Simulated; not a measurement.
# O12Ge4Cu4, PBE +U: a self-consistent calculation at fixed positions

Program: an electronic-structure code (development build), plane waves with its own PAW datasets. The cell matches entry 1539510 of the Crystallography Open Database, at 1.031 times its volume per atom.

## Input

Lengths are in Å, energies in eV and positions fractional. Keys for the starting density, mixing and convergence are left out.

```yaml
crystal:
  lattice:
    - [4.85984371, 0.0, 0.0]
    - [0.0, 8.55777053, 0.0]
    - [0.0, 0.0, 5.94295233]
  atoms:
    - { symbol: O, position: [0.87, 0.25, 0.0] }
    - { symbol: O, position: [0.87, 0.25, 0.5] }
    - { symbol: O, position: [0.13, 0.75, 0.0] }
    - { symbol: O, position: [0.13, 0.75, 0.5] }
    - { symbol: O, position: [0.2813, 0.0838, 0.25] }
    - { symbol: O, position: [0.2813, 0.0838, 0.75] }
    - { symbol: O, position: [0.7187, 0.9162, 0.25] }
    - { symbol: O, position: [0.7187, 0.9162, 0.75] }
    - { symbol: O, position: [0.2813, 0.4162, 0.25] }
    - { symbol: O, position: [0.2813, 0.4162, 0.75] }
    - { symbol: O, position: [0.7187, 0.5838, 0.25] }
    - { symbol: O, position: [0.7187, 0.5838, 0.75] }
    - { symbol: Ge, position: [0.0743, 0.25, 0.25] }
    - { symbol: Ge, position: [0.0743, 0.25, 0.75] }
    - { symbol: Ge, position: [0.9257, 0.75, 0.25] }
    - { symbol: Ge, position: [0.9257, 0.75, 0.75] }
    - { symbol: Cu, position: [0.5, 0.0, 0.0] }
    - { symbol: Cu, position: [0.5, 0.0, 0.5] }
    - { symbol: Cu, position: [0.5, 0.5, 0.0] }
    - { symbol: Cu, position: [0.5, 0.5, 0.5] }
kpoints:
  mp_grid: { grid: [4, 2, 3], shift: [0.0, 0.0, 0.5] }
magnetization:
  spin_polarized: true
scf:
  occupations: { method: gaussian, width: 0.0462 }
hamiltonian:
  pseudopotentials: { kind: paw }
  xc: pbe
  hubbard:
    projectors: atomic
    sites:
      - { species: Cu, l: d, u_eff: 4.98 }
      - { species: O, l: p, u_eff: 6.27 }
basis:
  ecutwfc: 420
```

## Result

- Free energy: -50466.5198 eV per cell, -2523.3260 eV per atom (its zero depends on the PAW datasets)
- Energy extrapolated to zero smearing: -50466.5198 eV per cell
- Valence electrons: 204
- k-points at the start of the run: 14 (the crystal's symmetry wasn't imposed)
- Spin: collinear

Electrons near each atom are the smooth valence density's integral over a sphere (radii in Å: O 0.95, Ge 1.40, Cu 1.40). The spheres may overlap, only waves up to 11 Å⁻¹ are summed, and the values aren't ionic charges. The spin moments are the program's own, from other spheres that don't overlap.

| Atom | Electrons | Spin moment, μB |
|---|---|---|
| O 1 | 5.83 | 0.00 |
| O 2 | 5.83 | 0.00 |
| O 3 | 5.83 | 0.00 |
| O 4 | 5.83 | 0.00 |
| O 5 | 5.83 | 0.00 |
| O 6 | 5.83 | 0.00 |
| O 7 | 5.83 | 0.00 |
| O 8 | 5.83 | 0.00 |
| O 9 | 5.83 | 0.00 |
| O 10 | 5.83 | 0.00 |
| O 11 | 5.83 | 0.00 |
| O 12 | 5.83 | 0.00 |
| Ge 13 | 14.79 | 0.00 |
| Ge 14 | 14.79 | 0.00 |
| Ge 15 | 14.79 | 0.00 |
| Ge 16 | 14.79 | 0.00 |
| Cu 17 | 18.78 | 0.76 |
| Cu 18 | 18.78 | -0.76 |
| Cu 19 | 18.78 | -0.76 |
| Cu 20 | 18.78 | 0.76 |

Long-wave Fourier components of the smooth valence density, as its integral over the cell times exp(-iG·r), in electrons:

| h k l | d, Å | Re | Im |
|---|---|---|---|
| 1 0 0 | 4.860 | -19.4 | 0.00 |
| 0 2 0 | 4.279 | 21.0 | 0.00 |
| 1 1 0 | 4.226 | -25.2 | 0.00 |
| 1 -1 0 | 4.226 | 25.2 | 0.00 |
| 1 2 0 | 3.212 | -110 | 0.00 |
| 1 -2 0 | 3.212 | -110 | 0.00 |
| 0 0 2 | 2.971 | 1.70 | 0.00 |
| 1 0 2 | 2.535 | -66.4 | 0.00 |
| 1 0 -2 | 2.535 | -66.4 | 0.00 |
| 1 3 0 | 2.460 | -26.6 | 0.00 |
| 1 -3 0 | 2.460 | 26.6 | 0.00 |
| 0 2 2 | 2.441 | 54.8 | 0.00 |
| 0 2 -2 | 2.441 | 54.8 | 0.00 |
| 1 1 2 | 2.431 | 41.9 | 0.00 |

This state isn't known to be the ground state.
